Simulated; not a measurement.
# In5AgSe8, r2SCAN: a self-consistent calculation at fixed positions

Program: an electronic-structure code (development build), plane waves with its own PAW datasets. The cell is disordered. It was generated, and needn't be a real material.

## Input

Lengths are in Å, energies in eV and positions fractional. Keys for the starting density, mixing and convergence are left out.

```yaml
crystal:
  lattice:
    - [8.088187, -0.027693, 0.62664]
    - [0.072965, 7.380868, -0.046526]
    - [-1.171358, 0.171295, 6.560929]
  atoms:
    - { symbol: In, position: [0.681098, 0.992512, 0.087801] }
    - { symbol: In, position: [0.335917, 0.848087, 0.893346] }
    - { symbol: In, position: [0.483952, 0.488969, 0.723692] }
    - { symbol: In, position: [0.847823, 0.340885, 0.888671] }
    - { symbol: Ag, position: [0.897398, 0.082373, 0.511798] }
    - { symbol: In, position: [0.160435, 0.341408, 0.297552] }
    - { symbol: Se, position: [0.204657, 0.226479, 0.761671] }
    - { symbol: Se, position: [0.565015, 0.608903, 0.160111] }
    - { symbol: Se, position: [0.145624, 0.763499, 0.493494] }
    - { symbol: Se, position: [0.570782, 0.278464, 0.366177] }
    - { symbol: Se, position: [0.468674, 0.929531, 0.488039] }
    - { symbol: Se, position: [0.918629, 0.657386, 0.16294] }
    - { symbol: Se, position: [0.76239, 0.693288, 0.540444] }
    - { symbol: Se, position: [0.045934, 0.008126, 0.057941] }
kpoints:
  mp_grid: { grid: [3, 3, 3], shift: [0.0, 0.0, 0.5] }
magnetization:
  spin_polarized: false
scf:
  occupations: { method: fermi_dirac }
  lower_state_search: "off"
hamiltonian:
  pseudopotentials: { kind: paw }
  xc: r2scan
basis:
  ecutwfc: 500
```

## Result

- Free energy: -79486.1428 eV per cell, -5677.5816 eV per atom (its zero depends on the PAW datasets)
- Energy extrapolated to zero smearing: -79486.0106 eV per cell
- Valence electrons: 212
- k-points at the start of the run: 14
- Spin: not polarised

Electrons near each atom are the smooth valence density's integral over a sphere (radii in Å: In 1.40, Ag 1.40, Se 1.40). The spheres may overlap, only waves up to 11 Å⁻¹ are summed, and the values aren't ionic charges.

| Atom | Electrons |
|---|---|
| In 1 | 11.29 |
| In 2 | 11.25 |
| In 3 | 11.24 |
| In 4 | 11.28 |
| Ag 5 | 17.82 |
| In 6 | 11.22 |
| Se 7 | 14.82 |
| Se 8 | 14.79 |
| Se 9 | 14.73 |
| Se 10 | 14.80 |
| Se 11 | 14.73 |
| Se 12 | 14.79 |
| Se 13 | 14.73 |
| Se 14 | 14.83 |

Long-wave Fourier components of the smooth valence density, as its integral over the cell times exp(-iG·r), in electrons:

| h k l | d, Å | Re | Im |
|---|---|---|---|
| 1 0 0 | 8.072 | 4.55 | 10.9 |
| 0 1 0 | 7.380 | 13.7 | 7.85 |
| 0 0 1 | 6.633 | -18.2 | -14.2 |
| 1 1 0 | 5.468 | 9.37 | -15.9 |
| 1 -1 0 | 5.426 | 21.5 | -2.36 |
| 1 0 -1 | 5.394 | -11.4 | 0.72 |
| 0 1 1 | 4.979 | 6.27 | 0.16 |
| 1 0 1 | 4.892 | 27.2 | -3.03 |
| 0 1 -1 | 4.889 | -17.1 | -6.12 |
| 1 -1 -1 | 4.375 | 12.5 | 1.13 |
| 1 1 -1 | 4.335 | -19.3 | -25.9 |
| 1 1 1 | 4.112 | 23.5 | -12.2 |
| 1 -1 1 | 4.043 | -1.76 | 3.69 |
| 2 0 0 | 4.036 | 14.9 | -9.93 |

This state isn't known to be the ground state.
